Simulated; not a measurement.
# B4Au2, r2SCAN +U: a self-consistent calculation at fixed positions

Program: an electronic-structure code (development build), plane waves with its own PAW datasets. The cell is strained, with displaced atoms. It was generated, and needn't be a real material.

## Input

Lengths are in Å, energies in eV and positions fractional. Keys for the starting density, mixing and convergence are left out.

```yaml
crystal:
  lattice:
    - [4.730176, 2.642676, 0.020004]
    - [-1.635917, 2.7452, 0.020723]
    - [-0.000403, 0.026592, 3.560285]
  atoms:
    - { symbol: B, position: [0.170864, 0.501396, 0.474826] }
    - { symbol: B, position: [0.669001, 0.974619, 0.482151] }
    - { symbol: B, position: [0.340124, 0.004155, 0.483997] }
    - { symbol: B, position: [0.842735, 0.505147, 0.496401] }
    - { symbol: Au, position: [0.999982, 0.99059, 0.001085] }
    - { symbol: Au, position: [0.502179, 0.493451, 2.3e-05] }
kpoints:
  mp_grid: { grid: [4, 6, 5], shift: [0.0, 0.5, 0.5] }
magnetization:
  spin_polarized: false
scf:
  occupations: { method: fermi_dirac }
  lower_state_search: "off"
hamiltonian:
  pseudopotentials: { kind: paw }
  xc: r2scan
  hubbard:
    projectors: all-electron-ortho-atomic
    sites: [{ species: Au, l: d, u_eff: 6.57 }]
basis:
  ecutwfc: 500
```

## Result

- Free energy: -26945.4150 eV per cell, -4490.9025 eV per atom (its zero depends on the PAW datasets)
- Energy extrapolated to zero smearing: -26945.3869 eV per cell
- Valence electrons: 50
- k-points at the start of the run: 60
- Spin: not polarised

Electrons near each atom are the smooth valence density's integral over a sphere (radii in Å: B 1.15, Au 1.40). The spheres may overlap, only waves up to 11 Å⁻¹ are summed, and the values aren't ionic charges.

| Atom | Electrons |
|---|---|
| B 1 | 3.04 |
| B 2 | 3.02 |
| B 3 | 3.03 |
| B 4 | 3.02 |
| Au 5 | 18.06 |
| Au 6 | 18.06 |

Eigenvalues of the Hubbard occupation matrices (for one spin):

- Au 5 5d: 0.95 0.95 0.97 0.97 0.99
- Au 6 5d: 0.94 0.95 0.97 0.97 0.99

Long-wave Fourier components of the smooth valence density, as its integral over the cell times exp(-iG·r), in electrons:

| h k l | d, Å | Re | Im |
|---|---|---|---|
| 1 0 0 | 5.416 | 0.01 | 0.18 |
| 0 0 1 | 3.560 | 19.8 | -0.77 |
| 0 1 0 | 3.194 | -0.03 | 0.50 |
| 1 0 1 | 2.985 | -0.15 | 0.13 |
| 1 0 -1 | 2.965 | 0.14 | 0.23 |
| 1 -1 0 | 2.786 | 19.8 | -1.13 |
| 1 1 0 | 2.718 | 18.9 | 0.96 |
| 2 0 0 | 2.708 | 19.3 | -0.14 |
| 0 1 1 | 2.393 | 0.02 | -0.09 |
| 0 1 -1 | 2.362 | -0.01 | 0.08 |
| 1 -1 -1 | 2.202 | 17.8 | -1.06 |
| 1 -1 1 | 2.186 | 17.8 | -0.95 |
| 1 1 1 | 2.176 | 17.9 | 0.79 |
| 2 0 1 | 2.163 | 17.3 | -0.24 |

This state isn't known to be the ground state.
